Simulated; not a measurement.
# HgO2Cs2, a composed functional: a self-consistent calculation at fixed positions

Program: an electronic-structure code (development build), plane waves with its own PAW datasets. The cell is a known structure type with other elements put in, at an estimated volume. It was generated, and needn't be a real material.

## Input

Lengths are in Å, energies in eV and positions fractional. Keys for the starting density, mixing and convergence are left out.

```yaml
crystal:
  lattice:
    - [0.0, 4.239457, 0.0]
    - [4.239457, 0.0, 0.0]
    - [2.119729, 2.119729, -7.292296]
  atoms:
    - { symbol: Hg, position: [0.0, 0.0, 0.0] }
    - { symbol: O, position: [0.1387, 0.1387, 0.7226] }
    - { symbol: O, position: [0.8613, 0.8613, 0.2774] }
    - { symbol: Cs, position: [0.333, 0.333, 0.334] }
    - { symbol: Cs, position: [0.667, 0.667, 0.666] }
kpoints:
  mp_grid: { grid: [5, 5, 3], shift: [0.0, 0.0, 0.0] }
magnetization:
  spin_polarized: false
scf:
  occupations: { method: methfessel_paxton, width: 0.2295 }
  lower_state_search: "off"
hamiltonian:
  pseudopotentials: { kind: paw }
  xc: { exchange: r2scan, correlation: pbe }
basis:
  ecutwfc: 500
```

## Result

- Free energy: -26334.4207 eV per cell, -5266.8841 eV per atom (its zero depends on the PAW datasets)
- Energy extrapolated to zero smearing: -26334.4207 eV per cell
- Valence electrons: 50
- k-points at the start of the run: 24
- Spin: not polarised

Electrons near each atom are the smooth valence density's integral over a sphere (radii in Å: Hg 1.40, O 0.95, Cs 1.40). The spheres may overlap, only waves up to 11 Å⁻¹ are summed, and the values aren't ionic charges.

| Atom | Electrons |
|---|---|
| Hg 1 | 18.76 |
| O 2 | 5.61 |
| O 3 | 5.61 |
| Cs 4 | 6.73 |
| Cs 5 | 6.73 |

Long-wave Fourier components of the smooth valence density, as its integral over the cell times exp(-iG·r), in electrons:

| h k l | d, Å | Re | Im |
|---|---|---|---|
| 0 0 1 | 7.292 | 8.81 | 0.00 |
| 0 1 0 | 4.071 | 17.3 | 0.00 |
| 0 1 1 | 4.071 | 17.3 | 0.00 |
| 1 0 0 | 4.071 | 17.3 | 0.00 |
| 1 0 1 | 4.071 | 17.3 | 0.00 |
| 0 0 2 | 3.646 | 0.29 | 0.00 |
| 0 1 2 | 3.195 | 11.6 | 0.00 |
| 0 1 -1 | 3.195 | 11.6 | 0.00 |
| 1 0 2 | 3.195 | 11.6 | 0.00 |
| 1 0 -1 | 3.195 | 11.6 | 0.00 |
| 1 1 1 | 2.998 | 27.5 | 0.00 |
| 1 -1 0 | 2.998 | 27.5 | 0.00 |
| 1 1 0 | 2.773 | 7.63 | 0.00 |
| 1 -1 1 | 2.773 | 7.63 | 0.00 |

This state isn't known to be the ground state.
